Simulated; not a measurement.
# Lu2Cd4, r2SCAN +U: a self-consistent calculation at fixed positions

Program: an electronic-structure code (development build), plane waves with its own PAW datasets. The cell is a known structure type with other elements put in, then strained and with its atoms displaced. It was generated, and needn't be a real material.

## Input

Lengths are in Å, energies in eV and positions fractional. Keys for the starting density, mixing and convergence are left out.

```yaml
crystal:
  lattice:
    - [-0.011741, 4.119405, 4.014611]
    - [4.073771, -0.038011, 4.040881]
    - [4.049365, 4.121269, -0.013605]
  atoms:
    - { symbol: Lu, position: [0.001609, 0.997576, 0.992354] }
    - { symbol: Lu, position: [0.245236, 0.269702, 0.253849] }
    - { symbol: Cd, position: [0.626605, 0.62731, 0.624858] }
    - { symbol: Cd, position: [0.140627, 0.594204, 0.632644] }
    - { symbol: Cd, position: [0.651507, 0.645552, 0.131228] }
    - { symbol: Cd, position: [0.665668, 0.097676, 0.597928] }
kpoints:
  mp_grid: { grid: [4, 4, 4], shift: [0.0, 0.5, 0.0] }
magnetization:
  spin_polarized: false
scf:
  occupations: { method: fermi_dirac }
  lower_state_search: "off"
hamiltonian:
  pseudopotentials: { kind: paw }
  xc: r2scan
  hubbard:
    projectors: all-electron-ortho-atomic
    sites: [{ species: Lu, l: f, u_eff: 3.54 }]
basis:
  ecutwfc: 500
```

## Result

- Free energy: -62561.3962 eV per cell, -10426.8994 eV per atom (its zero depends on the PAW datasets)
- Energy extrapolated to zero smearing: -62561.3320 eV per cell
- Valence electrons: 130
- k-points at the start of the run: 32
- Spin: not polarised

Electrons near each atom are the smooth valence density's integral over a sphere (radii in Å: Lu 1.40, Cd 1.40). The spheres may overlap, only waves up to 11 Å⁻¹ are summed, and the values aren't ionic charges.

| Atom | Electrons |
|---|---|
| Lu 1 | 22.74 |
| Lu 2 | 22.73 |
| Cd 3 | 18.91 |
| Cd 4 | 18.89 |
| Cd 5 | 18.90 |
| Cd 6 | 18.89 |

Eigenvalues of the Hubbard occupation matrices (for one spin):

- Lu 1 4f: 1.00 1.00 1.00 1.00 1.00 1.00 1.00
- Lu 2 4f: 1.00 1.00 1.00 1.00 1.00 1.00 1.00

Long-wave Fourier components of the smooth valence density, as the integral over the cell of the density times exp(-iG·r), in electrons:

| h k l | d, Å | Re | Im |
|---|---|---|---|
| 0 1 0 | 4.745 | -3.86 | 4.64 |
| 0 0 1 | 4.707 | -5.13 | 1.78 |
| 1 0 0 | 4.704 | 2.20 | 6.09 |
| 1 1 1 | 4.687 | -1.73 | 0.87 |
| 1 0 1 | 4.139 | 4.10 | 0.17 |
| 0 1 1 | 4.067 | -0.40 | 3.24 |
| 1 1 0 | 4.034 | -5.11 | 2.55 |
| 1 -1 0 | 2.914 | 35.1 | 11.0 |
| 0 1 -1 | 2.903 | 33.0 | 1.92 |
| 1 1 2 | 2.888 | 33.6 | 7.77 |
| 2 1 1 | 2.875 | 31.4 | -8.12 |
| 1 2 1 | 2.869 | 31.4 | -8.43 |
| 1 0 -1 | 2.860 | 32.0 | -3.26 |
| 1 -1 1 | 2.500 | 27.4 | -36.0 |

This state isn't known to be the ground state.
